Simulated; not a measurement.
# N4O2CH6, r2SCAN: a self-consistent calculation at fixed positions

Program: an electronic-structure code (development build), plane waves with its own PAW datasets. The system is an isolated atom, molecule or cluster in a periodic box.

## Input

Lengths are in Å, energies in eV and positions fractional. Keys for the starting density, mixing and convergence are left out.

```yaml
crystal:
  lattice:
    - [15.410046, 0.0, 0.0]
    - [0.0, 14.921384, 0.0]
    - [0.0, 0.0, 14.312136]
  atoms:
    - { symbol: "N", position: [0.530265921, 0.513290205, 0.394081113] }
    - { symbol: O, position: [0.54128098, 0.514153261, 0.488503714] }
    - { symbol: "N", position: [0.612379128, 0.56824422, 0.508323768] }
    - { symbol: "N", position: [0.5946793, 0.615970142, 0.58176535] }
    - { symbol: O, position: [0.449315258, 0.482281462, 0.376492351] }
    - { symbol: C, position: [0.443232487, 0.388534675, 0.388918035] }
    - { symbol: "N", position: [0.387423446, 0.355323053, 0.440539367] }
    - { symbol: H, position: [0.572063473, 0.469365615, 0.369695274] }
    - { symbol: H, position: [0.664589166, 0.522974876, 0.51868712] }
    - { symbol: H, position: [0.59571341, 0.571262353, 0.638859185] }
    - { symbol: H, position: [0.651406124, 0.653604757, 0.596454493] }
    - { symbol: H, position: [0.489791116, 0.346395243, 0.361140815] }
    - { symbol: H, position: [0.335410834, 0.39996181, 0.465696614] }
kpoints:
  mp_grid: { grid: [1, 1, 1], shift: [0.0, 0.0, 0.0] }
magnetization:
  spin_polarized: false
scf:
  occupations: { method: fermi_dirac, width: 0.092 }
  lower_state_search: "off"
hamiltonian:
  pseudopotentials: { kind: paw }
  xc: r2scan
basis:
  ecutwfc: 500
```

## Result

- Free energy: -3015.5844 eV per cell, -231.9680 eV per atom (its zero depends on the PAW datasets)
- Energy extrapolated to zero smearing: -3015.5844 eV per cell
- Valence electrons: 42
- k-points at the start of the run: 1
- Spin: not polarised

Electrons near each atom are the smooth valence density's integral over a sphere (radii in Å: N 1.02, O 0.95, C 1.06, H 0.66). The spheres may overlap, only waves up to 11 Å⁻¹ are summed, and the values aren't ionic charges.

| Atom | Electrons |
|---|---|
| N 1 | 5.83 |
| O 2 | 6.06 |
| N 3 | 5.84 |
| N 4 | 5.70 |
| O 5 | 6.03 |
| C 6 | 5.14 |
| N 7 | 5.40 |
| H 8 | 1.06 |
| H 9 | 0.92 |
| H 10 | 0.93 |
| H 11 | 0.89 |
| H 12 | 0.95 |
| H 13 | 0.81 |

Long-wave Fourier components of the smooth valence density, as its integral over the cell times exp(-iG·r), in electrons:

| h k l | d, Å | Re | Im |
|---|---|---|---|
| 1 0 0 | 15.410 | -35.8 | 3.44 |
| 0 1 0 | 14.921 | -35.4 | -0.89 |
| 0 0 1 | 14.312 | -35.4 | -9.55 |
| 1 1 0 | 10.720 | 22.1 | -2.88 |
| 1 -1 0 | 10.720 | 38.9 | -4.78 |
| 1 0 1 | 10.487 | 25.0 | 5.64 |
| 1 0 -1 | 10.487 | 34.8 | -12.7 |
| 0 1 1 | 10.329 | 23.5 | 8.97 |
| 0 1 -1 | 10.329 | 36.1 | -8.30 |
| 1 1 1 | 8.580 | -9.40 | -4.46 |
| 1 1 -1 | 8.580 | -26.9 | 11.5 |
| 1 -1 1 | 8.580 | -34.4 | -4.39 |
| 1 -1 -1 | 8.580 | -31.2 | 12.9 |
| 2 0 0 | 7.705 | 20.8 | -5.16 |

This state isn't known to be the ground state.
